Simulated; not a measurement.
# Nd4Sb4Pd4, a composed functional: a self-consistent calculation at fixed positions

Program: an electronic-structure code (development build), plane waves with its own PAW datasets. The cell is a known structure type with other elements put in, at an estimated volume. It was generated, and needn't be a real material.

## Input

Lengths are in Å, energies in eV and positions fractional. Keys for the starting density, mixing and convergence are left out.

```yaml
crystal:
  lattice:
    - [2.272801, 3.936613, 0.0]
    - [-4.545612, 0.0, 0.0]
    - [0.0, 0.0, 16.353704]
  atoms:
    - { symbol: Nd, position: [0.0, 0.0, 0.0] }
    - { symbol: Nd, position: [0.0, 0.0, 0.5] }
    - { symbol: Sb, position: [0.66667, 0.33334, 0.10958] }
    - { symbol: Sb, position: [0.33333, 0.66666, 0.60958] }
    - { symbol: Sb, position: [0.66667, 0.33334, 0.39042] }
    - { symbol: Sb, position: [0.33333, 0.66666, 0.89042] }
    - { symbol: Pd, position: [0.66667, 0.33334, 0.65955] }
    - { symbol: Pd, position: [0.33333, 0.66666, 0.15955] }
    - { symbol: Pd, position: [0.66667, 0.33334, 0.84045] }
    - { symbol: Pd, position: [0.33333, 0.66666, 0.34045] }
    - { symbol: Nd, position: [0.0, 0.0, 0.25] }
    - { symbol: Nd, position: [0.0, 0.0, 0.75] }
kpoints:
  mp_grid: { grid: [5, 5, 2], shift: [0.0, 0.0, 0.0] }
magnetization:
  spin_polarized: false
scf:
  occupations: { method: fermi_dirac }
  lower_state_search: standard
hamiltonian:
  pseudopotentials: { kind: paw }
  xc: { exchange: r2scan, correlation: pbe }
basis:
  ecutwfc: 500
```

## Result

- Free energy: -83314.7234 eV per cell, -6942.8936 eV per atom (its zero depends on the PAW datasets)
- Energy extrapolated to zero smearing: -83314.0810 eV per cell
- Valence electrons: 188
- k-points at the start of the run: 26 (the crystal's symmetry wasn't imposed)
- Spin: not polarised

Electrons near each atom are the smooth valence density's integral over a sphere (radii in Å: Nd 1.40, Sb 1.40, Pd 1.40). The spheres may overlap, only waves up to 11 Å⁻¹ are summed, and the values aren't ionic charges.

| Atom | Electrons |
|---|---|
| Nd 1 | 11.48 |
| Nd 2 | 11.48 |
| Sb 3 | 13.28 |
| Sb 4 | 13.28 |
| Sb 5 | 13.28 |
| Sb 6 | 13.28 |
| Pd 7 | 17.37 |
| Pd 8 | 17.37 |
| Pd 9 | 17.37 |
| Pd 10 | 17.37 |
| Nd 11 | 11.49 |
| Nd 12 | 11.49 |

Long-wave Fourier components of the smooth valence density, as its integral over the cell times exp(-iG·r), in electrons:

| h k l | d, Å | Re | Im |
|---|---|---|---|
| 0 0 2 | 8.177 | -17.8 | 0.00 |
| 0 0 4 | 4.088 | -41.7 | 0.00 |
| 0 1 0 | 3.937 | -15.0 | 0.00 |
| 1 0 0 | 3.937 | -15.0 | 0.00 |
| 1 -1 0 | 3.937 | -15.0 | 0.00 |
| 0 1 1 | 3.827 | 16.6 | 0.00 |
| 0 1 -1 | 3.827 | -16.6 | 0.00 |
| 1 0 1 | 3.827 | -16.6 | 0.00 |
| 1 0 -1 | 3.827 | 16.6 | 0.00 |
| 1 -1 1 | 3.827 | 16.6 | 0.00 |
| 1 -1 -1 | 3.827 | -16.6 | 0.00 |
| 0 1 2 | 3.547 | 7.08 | 0.00 |
| 0 1 -2 | 3.547 | 7.08 | 0.00 |
| 1 0 2 | 3.547 | 7.10 | 0.00 |

This state isn't known to be the ground state.
